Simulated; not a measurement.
# Cl8CuLi6, BLYP: a self-consistent calculation at fixed positions

Program: an electronic-structure code (development build), plane waves with its own PAW datasets. The cell is a known structure type with other elements put in, then strained and with its atoms displaced. It was generated, and needn't be a real material.

## Input

Lengths are in Å, energies in eV and positions fractional. Keys for the starting density, mixing and convergence are left out.

```yaml
crystal:
  lattice:
    - [0.203776, 4.950469, 5.140836]
    - [5.056371, 0.121838, 5.222774]
    - [5.184948, 5.160984, -0.006739]
  atoms:
    - { symbol: Cl, position: [0.255695, 0.246309, 0.249617] }
    - { symbol: Cl, position: [0.745241, 0.751983, 0.757262] }
    - { symbol: Cu, position: [0.006063, 0.004555, 0.994582] }
    - { symbol: Li, position: [0.499861, 0.99857, 0.999007] }
    - { symbol: Li, position: [0.493633, 0.00457, 0.49851] }
    - { symbol: Li, position: [3.0e-06, 0.500673, 0.499696] }
    - { symbol: Li, position: [0.994223, 0.505777, 0.99955] }
    - { symbol: Li, position: [0.500093, 0.494178, 0.004417] }
    - { symbol: Li, position: [0.002321, 0.997904, 0.488007] }
    - { symbol: Cl, position: [0.757135, 0.24418, 0.238606] }
    - { symbol: Cl, position: [0.251441, 0.751994, 0.250082] }
    - { symbol: Cl, position: [0.243003, 0.751844, 0.750322] }
    - { symbol: Cl, position: [0.749113, 0.248538, 0.7583] }
    - { symbol: Cl, position: [0.243882, 0.251209, 0.757545] }
    - { symbol: Cl, position: [0.745665, 0.755127, 0.247688] }
kpoints:
  mp_grid: { grid: [3, 3, 3], shift: [0.5, 0.0, 0.0] }
magnetization:
  spin_polarized: false
scf:
  occupations: { method: fermi_dirac }
  lower_state_search: "off"
hamiltonian:
  pseudopotentials: { kind: paw }
  xc: blyp
basis:
  ecutwfc: 420
```

## Result

- Free energy: -16564.5474 eV per cell, -1104.3032 eV per atom (its zero depends on the PAW datasets)
- Energy extrapolated to zero smearing: -16564.4560 eV per cell
- Valence electrons: 93
- k-points at the start of the run: 14
- Spin: not polarised

Electrons near each atom are the smooth valence density's integral over a sphere (radii in Å: Cl 1.28, Cu 1.40, Li 1.40). The spheres may overlap, only waves up to 11 Å⁻¹ are summed, and the values aren't ionic charges.

| Atom | Electrons |
|---|---|
| Cl 1 | 6.30 |
| Cl 2 | 6.30 |
| Cu 3 | 18.22 |
| Li 4 | 2.77 |
| Li 5 | 2.70 |
| Li 6 | 2.66 |
| Li 7 | 2.73 |
| Li 8 | 2.72 |
| Li 9 | 2.71 |
| Cl 10 | 6.26 |
| Cl 11 | 6.25 |
| Cl 12 | 6.24 |
| Cl 13 | 6.25 |
| Cl 14 | 6.27 |
| Cl 15 | 6.25 |

Long-wave Fourier components of the smooth valence density, as its integral over the cell times exp(-iG·r), in electrons:

| h k l | d, Å | Re | Im |
|---|---|---|---|
| 0 0 1 | 5.983 | 18.9 | 0.33 |
| 1 1 1 | 5.972 | 17.5 | -0.70 |
| 0 1 0 | 5.774 | 18.1 | -0.48 |
| 1 0 0 | 5.652 | 17.4 | -0.68 |
| 1 1 0 | 5.184 | 12.2 | -1.17 |
| 0 1 1 | 5.010 | 12.3 | -1.04 |
| 1 0 1 | 4.986 | 12.3 | 1.19 |
| 1 1 2 | 3.658 | 11.7 | -0.61 |
| 1 2 1 | 3.631 | 11.6 | -2.08 |
| 0 1 -1 | 3.627 | 11.6 | -0.97 |
| 1 0 -1 | 3.575 | 11.5 | -0.58 |
| 2 1 1 | 3.561 | 11.5 | -1.18 |
| 1 -1 0 | 3.422 | 11.4 | -0.08 |
| 1 1 -1 | 3.127 | 14.7 | -1.24 |

This state isn't known to be the ground state.
